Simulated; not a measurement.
# S4GeCdCu2, r2SCAN with spin-orbit coupling: a self-consistent calculation at fixed positions

Program: an electronic-structure code (development build), plane waves with its own PAW datasets. The cell is a known structure type with other elements put in, then strained and with its atoms displaced. It was generated, and needn't be a real material.

## Input

Lengths are in Å, energies in eV and positions fractional. Keys for the starting density, mixing and convergence are left out.

```yaml
crystal:
  lattice:
    - [0.041797, 5.575625, 0.02575]
    - [5.560996, 0.041797, -0.000678]
    - [2.802048, 2.783975, -5.318279]
  atoms:
    - { symbol: S, position: [0.412114, 0.392671, 0.754673] }
    - { symbol: S, position: [0.628504, 0.122029, 0.236427] }
    - { symbol: S, position: [0.89071, 0.808387, 0.742202] }
    - { symbol: S, position: [0.192805, 0.586459, 0.219901] }
    - { symbol: Ge, position: [0.488557, 0.507471, 0.98414] }
    - { symbol: Cd, position: [0.032835, 0.008564, 0.991663] }
    - { symbol: Cu, position: [0.777287, 0.279596, 0.499983], spin: 1, spin_axis: [0.42297, 0.42024, -0.8028] }
    - { symbol: Cu, position: [0.223691, 0.746541, 0.530473], spin: 1, spin_axis: [0.42297, 0.42024, -0.8028] }
kpoints:
  mp_grid: { grid: [4, 4, 4], shift: [0.0, 0.5, 0.0] }
magnetization:
  noncollinear: true
  spin_orbit: true
scf:
  occupations: { method: gaussian, width: 0.0881 }
hamiltonian:
  pseudopotentials: { kind: paw_fr }
  xc: r2scan
basis:
  ecutwfc: 500
```

## Result

- Free energy: -29443.3246 eV per cell, -3680.4156 eV per atom (its zero depends on the PAW datasets)
- Energy extrapolated to zero smearing: -29443.3246 eV per cell
- Valence electrons: 96
- k-points at the start of the run: 64
- Spin: spinor wavefunctions, with every site's spin moment under 0.01 μB

Electrons near each atom are the smooth valence density's integral over a sphere (radii in Å: S 1.32, Ge 1.40, Cd 1.40, Cu 1.40). The spheres may overlap, only waves up to 11 Å⁻¹ are summed, and the values aren't ionic charges.

| Atom | Electrons |
|---|---|
| S 1 | 5.64 |
| S 2 | 5.35 |
| S 3 | 5.71 |
| S 4 | 5.73 |
| Ge 5 | 13.74 |
| Cd 6 | 18.78 |
| Cu 7 | 18.37 |
| Cu 8 | 18.87 |

Long-wave Fourier components of the smooth valence density, as the integral over the cell of the density times exp(-iG·r), in electrons:

| h k l | d, Å | Re | Im |
|---|---|---|---|
| 0 0 1 | 5.331 | -3.81 | 5.45 |
| 1 0 0 | 4.959 | 8.64 | -4.67 |
| 0 1 1 | 4.931 | 2.50 | -2.16 |
| 0 1 0 | 4.929 | -0.86 | 0.50 |
| 1 0 1 | 4.922 | 1.00 | -3.82 |
| 1 1 1 | 3.967 | -4.77 | 4.21 |
| 1 -1 0 | 3.908 | -5.69 | -3.44 |
| 1 1 0 | 3.192 | 52.7 | 5.55 |
| 1 1 2 | 3.173 | 53.0 | -19.1 |
| 1 -1 -1 | 3.162 | 48.0 | -7.45 |
| 1 -1 1 | 3.142 | 55.9 | 11.0 |
| 1 0 -1 | 3.009 | -3.43 | -5.15 |
| 0 1 2 | 2.995 | 8.48 | -1.42 |
| 0 1 -1 | 2.994 | 10.6 | 0.79 |

This state isn't known to be the ground state.
